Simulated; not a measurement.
# Ni2F6, LDA: a self-consistent calculation at fixed positions

Program: an electronic-structure code (development build), plane waves with its own PAW datasets. The cell is a known structure type with other elements put in, at an estimated volume. It was generated, and needn't be a real material.

## Input

Lengths are in Å, energies in eV and positions fractional. Keys for the starting density, mixing and convergence are left out.

```yaml
crystal:
  lattice:
    - [2.59872372, 4.50111761, 0.0]
    - [-2.59872372, 4.50111761, 0.0]
    - [-2.59872372, 1.50036952, 4.44594326]
  atoms:
    - { symbol: Ni, position: [0.0, 0.0, 0.0] }
    - { symbol: Ni, position: [0.5, 0.0, 0.5] }
    - { symbol: F, position: [0.1622, 0.0878, 0.25] }
    - { symbol: F, position: [0.75, 0.9122, 0.25] }
    - { symbol: F, position: [0.3378, 0.5, 0.25] }
    - { symbol: F, position: [0.8378, 0.9122, 0.75] }
    - { symbol: F, position: [0.25, 0.0878, 0.75] }
    - { symbol: F, position: [0.6622, 0.5, 0.75] }
kpoints:
  mp_grid: { grid: [4, 5, 4], shift: [0.0, 0.0, 0.5] }
magnetization:
  spin_polarized: false
scf:
  occupations: { method: fermi_dirac, width: 0.0161 }
  lower_state_search: "off"
hamiltonian:
  pseudopotentials: { kind: paw }
  xc: lda
basis:
  ecutwfc: 420
```

## Result

- Free energy: -16303.7779 eV per cell, -2037.9722 eV per atom (its zero depends on the PAW datasets)
- Energy extrapolated to zero smearing: -16303.7741 eV per cell
- Valence electrons: 78
- k-points at the start of the run: 40
- Spin: not polarised

Electrons near each atom are the smooth valence density's integral over a sphere (radii in Å: Ni 1.38, F 0.96). The spheres may overlap, only waves up to 11 Å⁻¹ are summed, and the values aren't ionic charges.

| Atom | Electrons |
|---|---|
| Ni 1 | 18.10 |
| Ni 2 | 18.10 |
| F 3 | 6.62 |
| F 4 | 6.62 |
| F 5 | 6.62 |
| F 6 | 6.62 |
| F 7 | 6.62 |
| F 8 | 6.62 |

Long-wave Fourier components of the smooth valence density, as its integral over the cell times exp(-iG·r), in electrons:

| h k l | d, Å | Re | Im |
|---|---|---|---|
| 1 1 1 | 3.731 | 37.2 | 0.00 |
| 1 0 -1 | 3.731 | 37.2 | 0.00 |
| 0 1 0 | 3.731 | 37.2 | 0.00 |
| 0 1 2 | 2.679 | 18.0 | 0.00 |
| 1 0 1 | 2.679 | 18.0 | 0.00 |
| 1 1 -1 | 2.679 | 18.0 | 0.00 |
| 2 1 0 | 2.599 | 12.4 | 0.00 |
| 1 2 1 | 2.599 | 12.4 | 0.00 |
| 1 -1 -1 | 2.599 | 12.4 | 0.00 |
| 1 2 2 | 2.244 | 17.1 | 0.00 |
| 2 1 1 | 2.244 | -17.1 | 0.00 |
| 1 -1 0 | 2.244 | 17.1 | 0.00 |
| 1 -1 -2 | 2.244 | -17.1 | 0.00 |
| 2 1 -1 | 2.244 | 17.1 | 0.00 |

This state isn't known to be the ground state.
